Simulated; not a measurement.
# SbP2, r2SCAN0: a self-consistent calculation at fixed positions

Program: an electronic-structure code (development build), plane waves with its own PAW datasets. The cell is a known structure type with other elements put in, at an estimated volume. It was generated, and needn't be a real material.

## Input

Lengths are in Å, energies in eV and positions fractional. Keys for the starting density, mixing and convergence are left out.

```yaml
crystal:
  lattice:
    - [0.0, 3.085123, 3.085123]
    - [3.085123, 0.0, 3.085123]
    - [3.085123, 3.085123, 0.0]
  atoms:
    - { symbol: Sb, position: [0.0, 0.0, 0.0] }
    - { symbol: P, position: [0.25, 0.25, 0.25] }
    - { symbol: P, position: [0.75, 0.75, 0.75] }
kpoints:
  mp_grid: { grid: [3, 3, 3], shift: [0, 0, 0] }
magnetization:
  spin_polarized: false
scf:
  occupations: { method: cold, width: 0.0396 }
hamiltonian:
  pseudopotentials: { kind: paw }
  xc: r2scan0
basis:
  ecutwfc: 500
```

## Result

The hybrid ran on the mesh above. Its free energy and density were then corrected to a 5×5×5 mesh, by adding the change that an r2SCAN run showed between the two meshes.

- Free energy: -8013.5513 eV per cell, -2671.1838 eV per atom (its zero depends on the PAW datasets)
- Valence electrons: 25
- k-points at the start of the run: 4
- Spin: not polarised

Electrons near each atom are the smooth valence density's integral over a sphere (radii in Å: Sb 1.40, P 1.39). The spheres may overlap, only waves up to 11 Å⁻¹ are summed, and the values aren't ionic charges.

| Atom | Electrons |
|---|---|
| Sb 1 | 13.22 |
| P 2 | 4.40 |
| P 3 | 4.40 |

Long-wave Fourier components of the smooth valence density, as its integral over the cell times exp(-iG·r), in electrons:

| h k l | d, Å | Re | Im |
|---|---|---|---|
| 0 0 1 | 3.562 | 10.0 | 0.00 |
| 0 1 0 | 3.562 | 10.0 | 0.00 |
| 1 0 0 | 3.562 | 10.0 | 0.00 |
| 1 1 1 | 3.562 | 10.0 | 0.00 |
| 0 1 1 | 3.085 | 5.36 | 0.00 |
| 1 0 1 | 3.085 | 5.36 | 0.00 |
| 1 1 0 | 3.085 | 5.36 | 0.00 |
| 0 1 -1 | 2.182 | 7.58 | 0.00 |
| 1 0 -1 | 2.182 | 7.58 | 0.00 |
| 1 1 2 | 2.182 | 7.58 | 0.00 |
| 1 2 1 | 2.182 | 7.58 | 0.00 |
| 1 -1 0 | 2.182 | 7.58 | 0.00 |
| 2 1 1 | 2.182 | 7.58 | 0.00 |
| 0 1 2 | 1.860 | 5.29 | 0.00 |

This state isn't known to be the ground state.
